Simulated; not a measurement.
# Sn2ZnNa6, r2SCAN with spin-orbit coupling: a self-consistent calculation at fixed positions

Program: an electronic-structure code (development build), plane waves with its own PAW datasets. The cell is strained, with displaced atoms. It was generated, and needn't be a real material.

## Input

Lengths are in Å, energies in eV and positions fractional. Keys for the starting density, mixing and convergence are left out.

```yaml
crystal:
  lattice:
    - [0.000851, 5.602368, -0.001511]
    - [5.037742, -2.8004, 0.003896]
    - [1.301975, 0.00275, -9.466504]
  atoms:
    - { symbol: Sn, position: [0.181076, 0.290687, 0.749277] }
    - { symbol: Sn, position: [0.838645, 0.698612, 0.244409] }
    - { symbol: Zn, position: [0.962084, 0.00245, 0.994432] }
    - { symbol: Na, position: [0.454371, 0.92883, 0.728992] }
    - { symbol: Na, position: [0.556136, 0.064396, 0.275612] }
    - { symbol: Na, position: [0.261814, 0.552385, 0.094179] }
    - { symbol: Na, position: [0.676171, 0.42831, 0.92132] }
    - { symbol: Na, position: [0.152963, 0.308308, 0.425733] }
    - { symbol: Na, position: [0.820664, 0.644943, 0.590712] }
kpoints:
  mp_grid: { grid: [4, 4, 2], shift: [0.0, 0.5, 0.5] }
magnetization:
  noncollinear: true
  spin_orbit: true
scf:
  occupations: { method: fermi_dirac }
hamiltonian:
  pseudopotentials: { kind: paw_fr }
  xc: r2scan
basis:
  ecutwfc: 500
```

## Result

- Free energy: -24313.4087 eV per cell, -2701.4899 eV per atom (its zero depends on the PAW datasets)
- Energy extrapolated to zero smearing: -24313.3970 eV per cell
- Valence electrons: 94
- k-points at the start of the run: 16
- Spin: spinor wavefunctions, with every site's spin moment under 0.01 μB

Electrons near each atom are the smooth valence density's integral over a sphere (radii in Å: Sn 1.40, Zn 1.40, Na 1.40). The spheres may overlap, only waves up to 11 Å⁻¹ are summed, and the values aren't ionic charges.

| Atom | Electrons |
|---|---|
| Sn 1 | 12.28 |
| Sn 2 | 12.25 |
| Zn 3 | 11.12 |
| Na 4 | 8.24 |
| Na 5 | 8.23 |
| Na 6 | 8.24 |
| Na 7 | 8.26 |
| Na 8 | 8.21 |
| Na 9 | 8.20 |

Long-wave Fourier components of the smooth valence density, as its integral over the cell times exp(-iG·r), in electrons:

| h k l | d, Å | Re | Im |
|---|---|---|---|
| 0 0 1 | 9.467 | 9.21 | 0.50 |
| 0 1 0 | 4.992 | -3.95 | -2.06 |
| 1 0 0 | 4.886 | 9.80 | 2.08 |
| 1 -1 0 | 4.885 | 16.6 | 1.15 |
| 0 0 2 | 4.734 | -12.0 | -1.27 |
| 0 1 1 | 4.685 | 13.8 | 1.15 |
| 1 0 1 | 4.465 | 11.6 | -0.41 |
| 1 -1 -1 | 4.463 | 6.65 | -1.29 |
| 1 -1 1 | 4.229 | 1.35 | 4.38 |
| 1 0 -1 | 4.228 | -7.43 | 4.47 |
| 0 1 -1 | 4.187 | -8.36 | 0.28 |
| 0 1 2 | 3.694 | 10.2 | 1.41 |
| 1 0 2 | 3.519 | 12.4 | 0.59 |
| 1 -1 -2 | 3.517 | 10.7 | 0.56 |

This state isn't known to be the ground state.
